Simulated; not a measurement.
# Na2Cl8Mn3, r2SCAN: a self-consistent calculation at fixed positions

Program: an electronic-structure code (development build), plane waves with its own PAW datasets. The cell is strained, with displaced atoms. It was generated, and needn't be a real material.

## Input

Lengths are in Å, energies in eV and positions fractional. Keys for the starting density, mixing and convergence are left out.

```yaml
crystal:
  lattice:
    - [7.426284, 0.027177, -0.038067]
    - [-3.689606, 6.454306, 0.026428]
    - [-3.738636, 2.149855, 6.566022]
  atoms:
    - { symbol: Na, position: [0.159888, 0.839424, 0.474721] }
    - { symbol: Na, position: [0.841907, 0.156522, 0.5309] }
    - { symbol: Cl, position: [0.902812, 0.096616, 0.219485] }
    - { symbol: Cl, position: [0.903941, 0.589225, 0.220622] }
    - { symbol: Cl, position: [0.418463, 0.10191, 0.21588] }
    - { symbol: Cl, position: [0.095429, 0.900771, 0.787222] }
    - { symbol: Cl, position: [0.596731, 0.906626, 0.78533] }
    - { symbol: Cl, position: [0.093645, 0.407683, 0.781584] }
    - { symbol: Mn, position: [0.508304, 0.006863, 0.007637] }
    - { symbol: Mn, position: [0.004, 0.498835, 0.00182] }
    - { symbol: Mn, position: [0.497654, 0.495275, 0.996422] }
    - { symbol: Cl, position: [0.409834, 0.590327, 0.21984] }
    - { symbol: Cl, position: [0.593963, 0.408604, 0.778011] }
kpoints:
  mp_grid: { grid: [3, 3, 3], shift: [0.5, 0.5, 0.5] }
magnetization:
  spin_polarized: false
scf:
  occupations: { method: fermi_dirac }
  lower_state_search: "off"
hamiltonian:
  pseudopotentials: { kind: paw }
  xc: r2scan
basis:
  ecutwfc: 500
```

## Result

- Free energy: -23368.6442 eV per cell, -1797.5880 eV per atom (its zero depends on the PAW datasets)
- Energy extrapolated to zero smearing: -23368.3016 eV per cell
- Valence electrons: 119
- k-points at the start of the run: 14
- Spin: not polarised

Electrons near each atom are the smooth valence density's integral over a sphere (radii in Å: Na 1.40, Cl 1.28, Mn 1.40). The spheres may overlap, only waves up to 11 Å⁻¹ are summed, and the values aren't ionic charges.

| Atom | Electrons |
|---|---|
| Na 1 | 8.21 |
| Na 2 | 8.23 |
| Cl 3 | 6.22 |
| Cl 4 | 6.21 |
| Cl 5 | 6.23 |
| Cl 6 | 6.21 |
| Cl 7 | 6.21 |
| Cl 8 | 6.22 |
| Mn 9 | 13.92 |
| Mn 10 | 13.90 |
| Mn 11 | 13.92 |
| Cl 12 | 6.18 |
| Cl 13 | 6.18 |

Long-wave Fourier components of the smooth valence density, as its integral over the cell times exp(-iG·r), in electrons:

| h k l | d, Å | Re | Im |
|---|---|---|---|
| 0 0 1 | 6.544 | 34.5 | -0.27 |
| 0 1 0 | 6.139 | -5.15 | -1.26 |
| 1 0 0 | 6.123 | -4.96 | 0.86 |
| 1 -1 -1 | 6.120 | -4.48 | -0.84 |
| 1 0 -1 | 5.416 | -19.7 | -0.53 |
| 0 1 1 | 5.407 | -19.5 | -1.49 |
| 1 -1 0 | 5.348 | -19.8 | 0.49 |
| 1 -1 -2 | 3.918 | -21.4 | -1.88 |
| 0 1 -1 | 3.905 | -20.5 | -0.62 |
| 1 0 1 | 3.894 | -20.9 | 0.79 |
| 1 1 0 | 3.741 | 2.94 | 2.52 |
| 1 -2 -1 | 3.717 | 2.92 | -0.89 |
| 2 -1 -1 | 3.713 | 2.91 | 0.73 |
| 1 0 -2 | 3.367 | -7.86 | -1.18 |

This state isn't known to be the ground state.
